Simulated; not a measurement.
# Nd2Ni4, PBE +U: a self-consistent calculation at fixed positions

Program: an electronic-structure code (development build), plane waves with its own PAW datasets. The cell matches entry 1538711 of the Crystallography Open Database, at 0.967 times its volume per atom.

## Input

Lengths are in Å, energies in eV and positions fractional. Keys for the starting density, mixing and convergence are left out.

```yaml
crystal:
  lattice:
    - [0.0, 3.59503533, 3.59503533]
    - [3.59503533, 0.0, 3.59503533]
    - [3.59503533, 3.59503533, 0.0]
  atoms:
    - { symbol: Nd, position: [0.0, 0.0, 0.0], spin: 3.0 }
    - { symbol: Nd, position: [0.25, 0.25, 0.25], spin: 3.0 }
    - { symbol: Ni, position: [0.625, 0.625, 0.625], spin: 2.0 }
    - { symbol: Ni, position: [0.125, 0.625, 0.625], spin: 2.0 }
    - { symbol: Ni, position: [0.625, 0.625, 0.125], spin: 2.0 }
    - { symbol: Ni, position: [0.625, 0.125, 0.625], spin: 2.0 }
kpoints:
  mp_grid: { grid: [4, 4, 4], shift: [0.0, 0.0, 0.0] }
magnetization:
  spin_polarized: true
scf:
  occupations: { method: fermi_dirac, width: 0.0507 }
hamiltonian:
  pseudopotentials: { kind: paw }
  xc: pbe
  hubbard:
    projectors: all-electron-ortho-atomic
    sites:
      - { species: Nd, l: f, u_eff: 2.87 }
      - { species: Ni, l: d, u_eff: 6.95 }
basis:
  ecutwfc: 420
```

## Result

- Free energy: -38009.3824 eV per cell, -6334.8971 eV per atom (its zero depends on the PAW datasets)
- Energy extrapolated to zero smearing: -38009.3559 eV per cell
- Valence electrons: 100
- k-points at the start of the run: 36 (the crystal's symmetry wasn't imposed)
- Spin: collinear
- Total spin moment of the cell: about 8.9 μB

Electrons near each atom are the smooth valence density's integral over a sphere (radii in Å: Nd 1.40, Ni 1.38). The spheres may overlap, only waves up to 11 Å⁻¹ are summed, and the values aren't ionic charges. The spin moments are the program's own, from other spheres that don't overlap.

| Atom | Electrons | Spin moment, μB |
|---|---|---|
| Nd 1 | 11.76 | 3.20 |
| Nd 2 | 11.76 | 3.20 |
| Ni 3 | 17.76 | 0.97 |
| Ni 4 | 17.78 | 0.94 |
| Ni 5 | 17.78 | -0.89 |
| Ni 6 | 17.77 | 0.95 |

Long-wave Fourier components of the smooth valence density, as its integral over the cell times exp(-iG·r), in electrons:

| h k l | d, Å | Re | Im |
|---|---|---|---|
| 0 1 0 | 4.151 | -12.7 | 12.7 |
| 1 0 0 | 4.151 | -12.7 | 12.7 |
| 1 1 1 | 4.151 | -12.7 | -12.7 |
| 0 0 1 | 4.151 | -12.7 | 12.7 |
| 1 1 0 | 3.595 | 0.00 | 0.02 |
| 1 -1 0 | 2.542 | 10.2 | 0.00 |
| 0 1 -1 | 2.542 | 10.1 | 0.00 |
| 1 0 -1 | 2.542 | 10.1 | 0.00 |
| 1 2 1 | 2.542 | 10.1 | 0.00 |
| 2 1 1 | 2.542 | 10.1 | 0.00 |
| 1 1 2 | 2.542 | 10.2 | 0.00 |
| 0 2 1 | 2.168 | 19.7 | 19.7 |
| 1 2 0 | 2.168 | 19.6 | 19.6 |
| 1 -1 1 | 2.168 | 19.6 | -19.6 |

A later search on this cell and these settings reached a lower state, so the state above isn't the ground state. An open f shell has many self-consistent states, and a run often ends in a higher one.
